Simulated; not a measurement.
# Cu4Sc4O8, PBE +U: a self-consistent calculation at fixed positions

Program: an electronic-structure code (development build), plane waves with its own PAW datasets. The cell matches entry 4000163 of the Crystallography Open Database, at 0.986 times its volume per atom.

## Input

Lengths are in Å, energies in eV and positions fractional. Keys for the starting density, mixing and convergence are left out.

```yaml
crystal:
  lattice:
    - [3.203476, 0.0, 0.0]
    - [-3.203476, 5.54858484, 0.0]
    - [0.0, 0.0, 11.34935547]
  atoms:
    - { symbol: Cu, position: [0.3333, 0.33335, 0.25] }
    - { symbol: Cu, position: [0.3333, 0.83335, 0.25] }
    - { symbol: Cu, position: [0.6666, 0.16665, 0.75] }
    - { symbol: Cu, position: [0.6666, 0.66665, 0.75] }
    - { symbol: Sc, position: [0.0, 0.0, 0.0] }
    - { symbol: Sc, position: [0.0, 0.5, 0.0] }
    - { symbol: Sc, position: [0.0, 0.0, 0.5] }
    - { symbol: Sc, position: [0.0, 0.5, 0.5] }
    - { symbol: O, position: [0.3333, 0.33335, 0.08955] }
    - { symbol: O, position: [0.3333, 0.83335, 0.08955] }
    - { symbol: O, position: [0.6666, 0.16665, 0.58955] }
    - { symbol: O, position: [0.6666, 0.66665, 0.58955] }
    - { symbol: O, position: [0.3333, 0.33335, 0.41045] }
    - { symbol: O, position: [0.3333, 0.83335, 0.41045] }
    - { symbol: O, position: [0.6667, 0.1667, 0.91045] }
    - { symbol: O, position: [0.6667, 0.6667, 0.91045] }
kpoints:
  mp_grid: { grid: [6, 3, 2], shift: [0.0, 0.0, 0.0] }
magnetization:
  spin_polarized: true
scf:
  occupations: { method: fermi_dirac }
hamiltonian:
  pseudopotentials: { kind: paw }
  xc: pbe
  hubbard:
    projectors: all-electron-ortho-atomic
    sites: [{ species: Cu, l: d, u: 5.72, j: 0.86 }]
basis:
  ecutwfc: 420
```

## Result

- Free energy: -39598.7803 eV per cell, -2474.9238 eV per atom (its zero depends on the PAW datasets)
- Energy extrapolated to zero smearing: -39598.7803 eV per cell
- Valence electrons: 168
- k-points at the start of the run: 20
- Spin: collinear, with every site's spin moment under 0.01 μB

Electrons near each atom are the smooth valence density's integral over a sphere (radii in Å: Cu 1.40, Sc 1.40, O 0.95). The spheres may overlap, only waves up to 11 Å⁻¹ are summed, and the values aren't ionic charges.

| Atom | Electrons |
|---|---|
| Cu 1 | 19.08 |
| Cu 2 | 19.08 |
| Cu 3 | 19.08 |
| Cu 4 | 19.08 |
| Sc 5 | 10.02 |
| Sc 6 | 10.02 |
| Sc 7 | 10.02 |
| Sc 8 | 10.02 |
| O 9 | 5.79 |
| O 10 | 5.79 |
| O 11 | 5.79 |
| O 12 | 5.79 |
| O 13 | 5.79 |
| O 14 | 5.79 |
| O 15 | 5.79 |
| O 16 | 5.79 |

Long-wave Fourier components of the smooth valence density, as its integral over the cell times exp(-iG·r), in electrons:

| h k l | d, Å | Re | Im |
|---|---|---|---|
| 0 0 2 | 5.675 | -14.3 | 0.00 |
| 0 0 4 | 2.837 | 59.4 | 0.00 |
| 0 2 0 | 2.774 | -21.7 | 0.00 |
| 1 0 0 | 2.774 | -21.7 | -0.01 |
| 1 -2 0 | 2.774 | -21.7 | -0.01 |
| 0 2 1 | 2.695 | 63.3 | 0.00 |
| 0 2 -1 | 2.695 | -63.3 | 0.00 |
| 1 0 1 | 2.695 | -63.3 | -0.02 |
| 1 0 -1 | 2.695 | 63.3 | 0.02 |
| 1 -2 1 | 2.695 | 63.3 | 0.02 |
| 1 -2 -1 | 2.695 | -63.3 | -0.02 |
| 0 2 2 | 2.492 | 41.0 | 0.00 |
| 0 2 -2 | 2.492 | 41.0 | 0.00 |
| 1 0 2 | 2.492 | 41.0 | 0.01 |

This state isn't known to be the ground state.
